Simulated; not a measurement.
# SeTl2Cl6, B3LYP: a self-consistent calculation at fixed positions

Program: an electronic-structure code (development build), plane waves with its own PAW datasets. The cell is a known structure type with other elements put in, at an estimated volume. It was generated, and needn't be a real material.

## Input

Lengths are in Å, energies in eV and positions fractional. Keys for the starting density, mixing and convergence are left out.

```yaml
crystal:
  lattice:
    - [0.0, 5.049393, 5.049393]
    - [5.049393, 0.0, 5.049393]
    - [5.049393, 5.049393, 0.0]
  atoms:
    - { symbol: Se, position: [0.0, 0.0, 0.0] }
    - { symbol: Tl, position: [0.25, 0.25, 0.25] }
    - { symbol: Tl, position: [0.75, 0.75, 0.75] }
    - { symbol: Cl, position: [0.755, 0.245, 0.245] }
    - { symbol: Cl, position: [0.245, 0.755, 0.245] }
    - { symbol: Cl, position: [0.245, 0.755, 0.755] }
    - { symbol: Cl, position: [0.755, 0.245, 0.755] }
    - { symbol: Cl, position: [0.245, 0.245, 0.755] }
    - { symbol: Cl, position: [0.755, 0.755, 0.245] }
kpoints:
  mp_grid: { grid: [2, 2, 2], shift: [0, 0, 0] }
magnetization:
  spin_polarized: false
scf:
  occupations: { method: gaussian, width: 0.1108 }
hamiltonian:
  pseudopotentials: { kind: paw }
  xc: b3lyp
basis:
  ecutwfc: 420
```

## Result

The hybrid ran on the mesh above. Its free energy and density were then corrected to a 3×3×3 mesh, by adding the change that a BLYP run showed between the two meshes.

- Free energy: -34912.9997 eV per cell, -3879.2222 eV per atom (its zero depends on the PAW datasets)
- Valence electrons: 84
- k-points at the start of the run: 3
- Spin: not polarised

Electrons near each atom are the smooth valence density's integral over a sphere (radii in Å: Se 1.40, Tl 1.40, Cl 1.28). The spheres may overlap, only waves up to 11 Å⁻¹ are summed, and the values aren't ionic charges.

| Atom | Electrons |
|---|---|
| Se 1 | 14.62 |
| Tl 2 | 11.07 |
| Tl 3 | 11.07 |
| Cl 4 | 6.16 |
| Cl 5 | 6.16 |
| Cl 6 | 6.16 |
| Cl 7 | 6.16 |
| Cl 8 | 6.16 |
| Cl 9 | 6.16 |

Long-wave Fourier components of the smooth valence density, as its integral over the cell times exp(-iG·r), in electrons:

| h k l | d, Å | Re | Im |
|---|---|---|---|
| 0 0 1 | 5.830 | 15.0 | 0.00 |
| 0 1 0 | 5.830 | 15.0 | 0.00 |
| 1 0 0 | 5.830 | 15.0 | 0.00 |
| 1 1 1 | 5.830 | 15.0 | 0.00 |
| 0 1 1 | 5.049 | 4.42 | 0.00 |
| 1 0 1 | 5.049 | 4.42 | 0.00 |
| 1 1 0 | 5.049 | 4.42 | 0.00 |
| 0 1 -1 | 3.571 | 19.1 | 0.00 |
| 1 0 -1 | 3.571 | 19.1 | 0.00 |
| 1 1 2 | 3.571 | 19.1 | 0.00 |
| 1 2 1 | 3.571 | 19.1 | 0.00 |
| 1 -1 0 | 3.571 | 19.1 | 0.00 |
| 2 1 1 | 3.571 | 19.1 | 0.00 |
| 0 1 2 | 3.045 | 10.5 | 0.00 |

This state isn't known to be the ground state.
